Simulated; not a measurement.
# Sr2Al2F7, a composed functional: a self-consistent calculation at fixed positions

Program: an electronic-structure code (development build), plane waves with its own PAW datasets. The cell is a crystal's, with a point defect. It was generated, and needn't be a real material.

## Input

Lengths are in Å, energies in eV and positions fractional. Keys for the starting density, mixing and convergence are left out.

```yaml
crystal:
  lattice:
    - [3.82876, -0.03212, 0.025072]
    - [1.980858, -7.900942, -0.0898]
    - [-0.036573, -0.072128, -5.552335]
  atoms:
    - { symbol: Sr, position: [0.317075, 0.384595, 0.750697] }
    - { symbol: Sr, position: [0.678511, 0.616491, 0.246354] }
    - { symbol: Al, position: [0.086568, 0.832559, 0.751714] }
    - { symbol: Al, position: [0.913604, 0.16147, 0.24622] }
    - { symbol: F, position: [0.178311, 0.672162, 0.480475] }
    - { symbol: F, position: [0.843555, 0.334238, 0.999022] }
    - { symbol: F, position: [0.833118, 0.336827, 0.50268] }
    - { symbol: F, position: [0.164387, 0.668221, 0.995234] }
    - { symbol: F, position: [0.996462, 0.997599, 0.491158] }
    - { symbol: F, position: [0.58583, 0.834955, 0.752238] }
    - { symbol: F, position: [0.432854, 0.167556, 0.252281] }
kpoints:
  mp_grid: { grid: [5, 3, 3], shift: [0.0, 0.0, 0.5] }
magnetization:
  spin_polarized: false
scf:
  occupations: { method: fermi_dirac, width: 0.0275 }
  lower_state_search: "off"
hamiltonian:
  pseudopotentials: { kind: paw }
  xc:
    exchange: { pbe: { weight: 1.0, kappa: 0.716, mu: 0.2745 } }
    correlation: lda
total_charge: 2
basis:
  ecutwfc: 420
```

## Result

- Free energy: -14132.0033 eV per cell, -1284.7276 eV per atom (its zero depends on the PAW datasets)
- Energy extrapolated to zero smearing: -14132.0015 eV per cell
- Valence electrons: 73
- k-points at the start of the run: 23
- Spin: not polarised

Electrons near each atom are the smooth valence density's integral over a sphere (radii in Å: Sr 1.40, Al 1.40, F 0.96). The spheres may overlap, only waves up to 11 Å⁻¹ are summed, and the values aren't ionic charges.

| Atom | Electrons |
|---|---|
| Sr 1 | 8.00 |
| Sr 2 | 8.02 |
| Al 3 | 2.78 |
| Al 4 | 2.82 |
| F 5 | 6.76 |
| F 6 | 6.77 |
| F 7 | 6.76 |
| F 8 | 6.78 |
| F 9 | 6.76 |
| F 10 | 6.75 |
| F 11 | 6.75 |

Long-wave Fourier components of the smooth valence density, as its integral over the cell times exp(-iG·r), in electrons:

| h k l | d, Å | Re | Im |
|---|---|---|---|
| 0 1 0 | 7.882 | -10.2 | 0.36 |
| 0 0 1 | 5.551 | -6.29 | -0.84 |
| 0 1 1 | 4.595 | -9.92 | -0.09 |
| 0 1 -1 | 4.483 | -3.08 | 0.17 |
| 0 2 0 | 3.941 | -11.7 | 0.70 |
| 1 1 0 | 3.735 | 6.00 | 0.29 |
| 1 0 0 | 3.705 | 3.86 | 0.35 |
| 0 2 1 | 3.254 | -27.2 | -0.29 |
| 0 2 -1 | 3.175 | 15.5 | -0.51 |
| 1 2 0 | 3.120 | -8.10 | 1.82 |
| 1 0 -1 | 3.110 | -8.38 | 0.06 |
| 1 1 -1 | 3.109 | -3.20 | 0.94 |
| 1 1 1 | 3.089 | -9.46 | -1.21 |
| 1 -1 0 | 3.069 | -8.56 | 0.49 |

This state isn't known to be the ground state.
